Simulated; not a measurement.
# Pt5Er, a composed functional: a self-consistent calculation at fixed positions

Program: an electronic-structure code (development build), plane waves with its own PAW datasets. The cell is a known structure type with other elements put in, at an estimated volume. It was generated, and needn't be a real material.

## Input

Lengths are in Å, energies in eV and positions fractional. Keys for the starting density, mixing and convergence are left out.

```yaml
crystal:
  lattice:
    - [5.233373, 0.0, 0.0]
    - [-2.616687, 4.532237, 0.0]
    - [0.0, 0.0, 4.273814]
  atoms:
    - { symbol: Pt, position: [0.3333, 0.6667, 0.0] }
    - { symbol: Pt, position: [0.6666, 0.3333, 0.0] }
    - { symbol: Er, position: [0.0, 0.0, 0.0] }
    - { symbol: Pt, position: [0.5, 0.0, 0.5] }
    - { symbol: Pt, position: [0.5, 0.5, 0.5] }
    - { symbol: Pt, position: [0.0, 0.5, 0.5] }
kpoints:
  mp_grid: { grid: [4, 4, 4], shift: [0.0, 0.0, 0.0] }
magnetization:
  spin_polarized: false
scf:
  occupations: { method: cold, width: 0.0312 }
  lower_state_search: "off"
hamiltonian:
  pseudopotentials: { kind: paw }
  xc:
    exchange: { pbe: { weight: 1.0, kappa: 0.882, mu: 0.27 } }
    correlation: pbesol
basis:
  ecutwfc: 420
```

## Result

- Free energy: -75265.5942 eV per cell, -12544.2657 eV per atom (its zero depends on the PAW datasets)
- Energy extrapolated to zero smearing: -75265.5948 eV per cell
- Valence electrons: 112
- k-points at the start of the run: 21
- Spin: not polarised

Electrons near each atom are the smooth valence density's integral over a sphere (radii in Å: Pt 1.40, Er 1.40). The spheres may overlap, only waves up to 11 Å⁻¹ are summed, and the values aren't ionic charges.

| Atom | Electrons |
|---|---|
| Pt 1 | 17.31 |
| Pt 2 | 17.31 |
| Er 3 | 19.99 |
| Pt 4 | 17.36 |
| Pt 5 | 17.36 |
| Pt 6 | 17.36 |

Long-wave Fourier components of the smooth valence density, as its integral over the cell times exp(-iG·r), in electrons:

| h k l | d, Å | Re | Im |
|---|---|---|---|
| 0 1 0 | 4.532 | -10.7 | 0.00 |
| 1 -1 0 | 4.532 | -10.7 | 0.00 |
| 1 0 0 | 4.532 | -10.7 | 0.00 |
| 0 0 1 | 4.274 | 3.68 | 0.00 |
| 0 1 1 | 3.109 | 14.8 | 0.00 |
| 0 1 -1 | 3.109 | 14.8 | 0.00 |
| 1 0 1 | 3.109 | 14.8 | 0.00 |
| 1 0 -1 | 3.109 | 14.8 | 0.00 |
| 1 -1 1 | 3.109 | 14.8 | 0.00 |
| 1 -1 -1 | 3.109 | 14.8 | 0.00 |
| 1 1 0 | 2.617 | 22.4 | 0.01 |
| 1 -2 0 | 2.617 | 22.4 | 0.01 |
| 2 -1 0 | 2.617 | 22.4 | 0.01 |
| 0 2 0 | 2.266 | 27.1 | 0.00 |

A later search on this cell and these settings reached a state 1.3 meV per atom lower, so the state above isn't the ground state.
